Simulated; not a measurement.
# Se2Ti2, a composed functional: a self-consistent calculation at fixed positions

Program: an electronic-structure code (development build), plane waves with its own PAW datasets. The cell is a known structure type with other elements put in, at an estimated volume. It was generated, and needn't be a real material.

## Input

Lengths are in Å, energies in eV and positions fractional. Keys for the starting density, mixing and convergence are left out.

```yaml
crystal:
  lattice:
    - [1.827991, 3.166171, 0.0]
    - [-1.827991, 3.166171, 0.0]
    - [0.0, 0.0, 5.539064]
  atoms:
    - { symbol: Se, position: [0.3333, 0.3334, 0.25], spin: 0.0 }
    - { symbol: Se, position: [0.6666, 0.6667, 0.75], spin: 0.0 }
    - { symbol: Ti, position: [0.0, 0.0, 0.0], spin: 1.0 }
    - { symbol: Ti, position: [0.0, 0.0, 0.5], spin: 1.0 }
kpoints:
  mp_grid: { grid: [6, 6, 3], shift: [0, 0, 0] }
magnetization:
  spin_polarized: true
scf:
  occupations: { method: fermi_dirac }
hamiltonian:
  pseudopotentials: { kind: paw }
  xc: { preset: r2scan0, exx: 0.228 }
basis:
  ecutwfc: 500
```

## Result

- Free energy: -15965.6526 eV per cell, -3991.4132 eV per atom (its zero depends on the PAW datasets)
- Energy extrapolated to zero smearing: -15965.6521 eV per cell
- Valence electrons: 56
- k-points at the start of the run: 26
- Spin: collinear
- Total spin moment of the cell: about 0.0 μB

Electrons near each atom are the smooth valence density's integral over a sphere (radii in Å: Se 1.40, Ti 1.40). The spheres may overlap, only waves up to 11 Å⁻¹ are summed, and the values aren't ionic charges. The spin moments are the program's own, from other spheres that don't overlap.

| Atom | Electrons | Spin moment, μB |
|---|---|---|
| Se 1 | 15.54 | 0.00 |
| Se 2 | 15.54 | 0.00 |
| Ti 3 | 11.30 | -1.22 |
| Ti 4 | 11.30 | 1.22 |

Long-wave Fourier components of the smooth valence density, as its integral over the cell times exp(-iG·r), in electrons:

| h k l | d, Å | Re | Im |
|---|---|---|---|
| 1 0 0 | 3.166 | 4.06 | 0.00 |
| 0 1 0 | 3.166 | 4.11 | 0.00 |
| 1 1 0 | 3.166 | 4.06 | 0.00 |
| 0 0 2 | 2.769 | -7.09 | 0.00 |
| 1 0 1 | 2.749 | -17.9 | -0.01 |
| 1 0 -1 | 2.749 | 17.9 | 0.01 |
| 0 1 1 | 2.749 | -17.8 | 0.01 |
| 0 1 -1 | 2.749 | 17.8 | -0.01 |
| 1 1 1 | 2.749 | 17.9 | 0.00 |
| 1 1 -1 | 2.749 | -17.9 | 0.00 |
| 0 1 2 | 2.085 | 18.3 | 0.00 |
| 0 1 -2 | 2.085 | 18.3 | 0.00 |
| 1 0 2 | 2.085 | 18.3 | 0.00 |
| 1 0 -2 | 2.085 | 18.3 | 0.00 |

This state isn't known to be the ground state.
